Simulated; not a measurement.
# Ni2Sb4P, r2SCAN +U: a self-consistent calculation at fixed positions

Program: an electronic-structure code (development build), plane waves with its own PAW datasets. The cell is a crystal's, with a point defect. It was generated, and needn't be a real material.

## Input

Lengths are in Å, energies in eV and positions fractional. Keys for the starting density, mixing and convergence are left out.

```yaml
crystal:
  lattice:
    - [5.420117, -0.017457, 0.02873]
    - [-0.021279, 6.394295, -0.058026]
    - [0.019292, -0.031967, 3.702234]
  atoms:
    - { symbol: Ni, position: [0.003591, 0.994236, 0.999929] }
    - { symbol: Ni, position: [0.495981, 0.488082, 0.488789] }
    - { symbol: Sb, position: [0.210137, 0.370598, 0.011973] }
    - { symbol: Sb, position: [0.787044, 0.634797, 0.014942] }
    - { symbol: Sb, position: [0.7146, 0.142299, 0.493517] }
    - { symbol: Sb, position: [0.273595, 0.851957, 0.487975] }
    - { symbol: P, position: [0.587814, 0.946629, 0.960517] }
kpoints:
  mp_grid: { grid: [4, 3, 5], shift: [0.0, 0.0, 0.5] }
magnetization:
  spin_polarized: false
scf:
  occupations: { method: fermi_dirac }
  lower_state_search: "off"
hamiltonian:
  pseudopotentials: { kind: paw }
  xc: r2scan
  hubbard:
    projectors: all-electron-ortho-atomic
    sites: [{ species: Ni, l: d, u_eff: 3.88 }]
basis:
  ecutwfc: 500
```

## Result

- Free energy: -38439.9301 eV per cell, -5491.4186 eV per atom (its zero depends on the PAW datasets)
- Energy extrapolated to zero smearing: -38439.8747 eV per cell
- Valence electrons: 101
- k-points at the start of the run: 31
- Spin: not polarised

Electrons near each atom are the smooth valence density's integral over a sphere (radii in Å: Ni 1.38, Sb 1.40, P 1.39). The spheres may overlap, only waves up to 11 Å⁻¹ are summed, and the values aren't ionic charges.

| Atom | Electrons |
|---|---|
| Ni 1 | 18.16 |
| Ni 2 | 18.00 |
| Sb 3 | 13.17 |
| Sb 4 | 13.38 |
| Sb 5 | 13.53 |
| Sb 6 | 13.30 |
| P 7 | 5.44 |

Eigenvalues of the Hubbard occupation matrices (for one spin):

- Ni 1 3d: 0.86 0.87 0.90 0.95 0.95
- Ni 2 3d: 0.82 0.82 0.95 0.96 0.96

Long-wave Fourier components of the smooth valence density, as its integral over the cell times exp(-iG·r), in electrons:

| h k l | d, Å | Re | Im |
|---|---|---|---|
| 0 1 0 | 6.394 | 2.11 | 1.23 |
| 1 0 0 | 5.420 | -1.75 | 0.97 |
| 1 -1 0 | 4.147 | 21.8 | 0.51 |
| 1 1 0 | 4.121 | 23.3 | 3.31 |
| 0 0 1 | 3.702 | 2.48 | -3.36 |
| 0 1 -1 | 3.228 | 5.95 | 0.39 |
| 0 2 0 | 3.197 | 23.4 | 4.27 |
| 0 1 1 | 3.179 | 6.33 | 4.12 |
| 1 0 1 | 3.072 | 33.4 | 1.52 |
| 1 0 -1 | 3.042 | 34.0 | 0.67 |
| 1 -1 1 | 2.789 | 22.5 | 0.41 |
| 1 -2 0 | 2.761 | -31.6 | 1.09 |
| 1 1 -1 | 2.759 | -26.4 | -0.59 |
| 1 1 1 | 2.749 | -26.8 | -2.04 |

This state isn't known to be the ground state.
